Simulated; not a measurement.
# RhC2H6, PBE: a self-consistent calculation at fixed positions

Program: an electronic-structure code (development build), plane waves with its own PAW datasets. The system is an isolated atom, molecule or cluster in a periodic box.

## Input

Lengths are in Å, energies in eV and positions fractional. Keys for the starting density, mixing and convergence are left out.

```yaml
crystal:
  lattice:
    - [14.743909, 0.0, 0.0]
    - [0.0, 14.743909, 0.0]
    - [0.0, 0.0, 14.743909]
  atoms:
    - { symbol: Rh, position: [0.5, 0.5, 0.5], spin: 1 }
    - { symbol: C, position: [0.5, 0.5, 0.650087583] }
    - { symbol: H, position: [0.5, 0.569787412, 0.674484099] }
    - { symbol: H, position: [0.439562329, 0.465106294, 0.674484099] }
    - { symbol: H, position: [0.560437671, 0.465106294, 0.674484099] }
    - { symbol: C, position: [0.5, 0.5, 0.349912417] }
    - { symbol: H, position: [0.5, 0.569787412, 0.325515901] }
    - { symbol: H, position: [0.560437671, 0.465106294, 0.325515901] }
    - { symbol: H, position: [0.439562329, 0.465106294, 0.325515901] }
kpoints:
  mp_grid: { grid: [1, 1, 1], shift: [0.0, 0.0, 0.0] }
magnetization:
  spin_polarized: true
scf:
  occupations: { method: fermi_dirac }
hamiltonian:
  pseudopotentials: { kind: paw }
  xc: pbe
basis:
  ecutwfc: 420
```

## Result

- Free energy: -6995.4379 eV per cell, -777.2709 eV per atom (its zero depends on the PAW datasets)
- Energy extrapolated to zero smearing: -6995.3408 eV per cell
- Valence electrons: 31
- k-points at the start of the run: 1 (the crystal's symmetry wasn't imposed)
- Spin: collinear
- Total spin moment of the cell: about 3.0 μB

Electrons near each atom are the smooth valence density's integral over a sphere (radii in Å: Rh 1.40, C 1.06, H 0.66). The spheres may overlap, only waves up to 11 Å⁻¹ are summed, and the values aren't ionic charges. The spin moments are the program's own, from other spheres that don't overlap.

| Atom | Electrons | Spin moment, μB |
|---|---|---|
| Rh 1 | 15.75 | 1.53 |
| C 2 | 4.34 | 0.04 |
| H 3 | 0.87 | 0.01 |
| H 4 | 0.87 | 0.01 |
| H 5 | 0.87 | 0.01 |
| C 6 | 4.35 | 0.04 |
| H 7 | 0.87 | 0.01 |
| H 8 | 0.87 | 0.01 |
| H 9 | 0.87 | 0.01 |

Long-wave Fourier components of the smooth valence density, as its integral over the cell times exp(-iG·r), in electrons:

| h k l | d, Å | Re | Im |
|---|---|---|---|
| 0 0 1 | 14.744 | -23.9 | 0.00 |
| 0 1 0 | 14.744 | -30.1 | -0.02 |
| 1 0 0 | 14.744 | -30.1 | 0.00 |
| 0 1 1 | 10.425 | 23.2 | 0.01 |
| 0 1 -1 | 10.425 | 23.2 | 0.01 |
| 1 0 1 | 10.425 | 23.2 | 0.00 |
| 1 0 -1 | 10.425 | 23.2 | 0.00 |
| 1 1 0 | 10.425 | 29.2 | -0.03 |
| 1 -1 0 | 10.425 | 29.2 | 0.03 |
| 1 1 1 | 8.512 | -22.6 | 0.02 |
| 1 1 -1 | 8.512 | -22.6 | 0.02 |
| 1 -1 1 | 8.512 | -22.6 | -0.02 |
| 1 -1 -1 | 8.512 | -22.6 | -0.02 |
| 0 0 2 | 7.372 | 9.96 | 0.00 |

This state isn't known to be the ground state.
